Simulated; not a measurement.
# Br6Li8, r2SCAN: a self-consistent calculation at fixed positions

Program: an electronic-structure code (development build), plane waves with its own PAW datasets. The cell is a known structure type with other elements put in, then strained and with its atoms displaced. It was generated, and needn't be a real material.

## Input

Lengths are in Å, energies in eV and positions fractional. Keys for the starting density, mixing and convergence are left out.

```yaml
crystal:
  lattice:
    - [-4.257687, 4.309751, 4.262066]
    - [4.31701, -4.265492, 4.277129]
    - [4.29705, 4.304856, -4.217807]
  atoms:
    - { symbol: Br, position: [0.272418, 0.672417, 0.396726] }
    - { symbol: Br, position: [0.38878, 0.246727, 0.631602] }
    - { symbol: Br, position: [0.762244, 0.885569, 0.13907] }
    - { symbol: Br, position: [0.097207, 0.719918, 0.867745] }
    - { symbol: Br, position: [0.634116, 0.327343, 0.235503] }
    - { symbol: Br, position: [0.884295, 0.120391, 0.769477] }
    - { symbol: Li, position: [0.131506, 0.130884, 0.114517] }
    - { symbol: Li, position: [0.880867, 0.511897, 0.990385] }
    - { symbol: Li, position: [0.510827, 0.997688, 0.363752] }
    - { symbol: Li, position: [0.989938, 0.834374, 0.496913] }
    - { symbol: Li, position: [0.337842, 0.523707, 0.982445] }
    - { symbol: Li, position: [0.646622, 0.632623, 0.680923] }
    - { symbol: Li, position: [0.012905, 0.395091, 0.51666] }
    - { symbol: Li, position: [0.50601, 0.000947, 0.841063] }
kpoints:
  mp_grid: { grid: [3, 3, 3], shift: [0.0, 0.5, 0.5] }
magnetization:
  spin_polarized: false
scf:
  occupations: { method: cold, width: 0.0397 }
  lower_state_search: "off"
hamiltonian:
  pseudopotentials: { kind: paw }
  xc: r2scan
basis:
  ecutwfc: 500
```

## Result

- Free energy: -18414.2706 eV per cell, -1315.3050 eV per atom (its zero depends on the PAW datasets)
- Energy extrapolated to zero smearing: -18414.2704 eV per cell
- Valence electrons: 66
- k-points at the start of the run: 14
- Spin: not polarised

Electrons near each atom are the smooth valence density's integral over a sphere (radii in Å: Br 1.40, Li 1.40). The spheres may overlap, only waves up to 11 Å⁻¹ are summed, and the values aren't ionic charges.

| Atom | Electrons |
|---|---|
| Br 1 | 6.10 |
| Br 2 | 6.10 |
| Br 3 | 6.10 |
| Br 4 | 6.14 |
| Br 5 | 6.10 |
| Br 6 | 6.11 |
| Li 7 | 2.41 |
| Li 8 | 2.49 |
| Li 9 | 2.43 |
| Li 10 | 2.34 |
| Li 11 | 2.38 |
| Li 12 | 2.39 |
| Li 13 | 2.45 |
| Li 14 | 2.41 |

Long-wave Fourier components of the smooth valence density, as its integral over the cell times exp(-iG·r), in electrons:

| h k l | d, Å | Re | Im |
|---|---|---|---|
| 0 0 1 | 6.118 | 0.82 | 1.97 |
| 0 1 0 | 6.106 | 1.45 | 0.93 |
| 1 0 0 | 6.095 | 1.01 | 1.10 |
| 1 -1 0 | 6.063 | -3.66 | -0.55 |
| 0 1 -1 | 6.033 | -0.34 | 1.48 |
| 1 0 -1 | 6.022 | 1.19 | 0.80 |
| 1 -1 1 | 4.307 | 1.68 | 2.68 |
| 1 -1 -1 | 4.307 | 1.36 | -0.48 |
| 1 1 -1 | 4.269 | -0.05 | 2.35 |
| 0 1 1 | 3.544 | 2.00 | 2.04 |
| 1 0 1 | 3.542 | 5.21 | 7.63 |
| 1 1 0 | 3.529 | 2.32 | 8.59 |
| 1 -2 0 | 3.511 | 5.66 | 6.92 |
| 2 -1 0 | 3.505 | -0.75 | 6.10 |

This state isn't known to be the ground state.
